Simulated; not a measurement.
# Fe2PrGa2, PBE: a self-consistent calculation at fixed positions

Program: an electronic-structure code (development build), plane waves with its own PAW datasets. The cell is a known structure type with other elements put in, then strained and with its atoms displaced. It was generated, and needn't be a real material.

## Input

Lengths are in Å, energies in eV and positions fractional. Keys for the starting density, mixing and convergence are left out.

```yaml
crystal:
  lattice:
    - [-0.006018, 4.09551, -0.006193]
    - [4.094796, -0.006018, -0.008739]
    - [2.055747, 2.052795, -5.216629]
  atoms:
    - { symbol: Fe, position: [0.750468, 0.30726, 0.494983] }
    - { symbol: Fe, position: [0.252137, 0.749023, 0.490353] }
    - { symbol: Pr, position: [0.005919, 0.992984, 0.988072] }
    - { symbol: Ga, position: [0.36664, 0.382691, 0.239694] }
    - { symbol: Ga, position: [0.605237, 0.630593, 0.765675] }
kpoints:
  mp_grid: { grid: [5, 5, 4], shift: [0.0, 0.0, 0.5] }
magnetization:
  spin_polarized: false
scf:
  occupations: { method: fermi_dirac }
  lower_state_search: "off"
hamiltonian:
  pseudopotentials: { kind: paw }
  xc: pbe
basis:
  ecutwfc: 420
```

## Result

- Free energy: -23461.6492 eV per cell, -4692.3298 eV per atom (its zero depends on the PAW datasets)
- Energy extrapolated to zero smearing: -23461.3668 eV per cell
- Valence electrons: 71
- k-points at the start of the run: 50
- Spin: not polarised

Electrons near each atom are the smooth valence density's integral over a sphere (radii in Å: Fe 1.40, Pr 1.40, Ga 1.40). The spheres may overlap, only waves up to 11 Å⁻¹ are summed, and the values aren't ionic charges.

| Atom | Electrons |
|---|---|
| Fe 1 | 15.67 |
| Fe 2 | 15.65 |
| Pr 3 | 10.44 |
| Ga 4 | 12.44 |
| Ga 5 | 12.42 |

Long-wave Fourier components of the smooth valence density, as its integral over the cell times exp(-iG·r), in electrons:

| h k l | d, Å | Re | Im |
|---|---|---|---|
| 0 0 1 | 5.209 | -17.1 | -0.63 |
| 0 1 1 | 3.817 | -3.05 | 1.15 |
| 1 0 1 | 3.816 | -7.87 | -0.82 |
| 1 0 0 | 3.808 | -7.61 | -1.60 |
| 0 1 0 | 3.805 | -11.7 | 1.78 |
| 1 -1 0 | 2.900 | 1.23 | -1.82 |
| 1 1 1 | 2.891 | 1.27 | 4.03 |
| 0 1 2 | 2.654 | 9.92 | 0.53 |
| 1 0 2 | 2.653 | 15.3 | 1.12 |
| 1 0 -1 | 2.645 | 15.3 | 0.57 |
| 0 1 -1 | 2.643 | 18.8 | -1.18 |
| 0 0 2 | 2.605 | 8.54 | 3.14 |
| 1 -1 -1 | 2.535 | 25.8 | 2.08 |
| 1 1 2 | 2.534 | 26.0 | -1.20 |

This state isn't known to be the ground state.
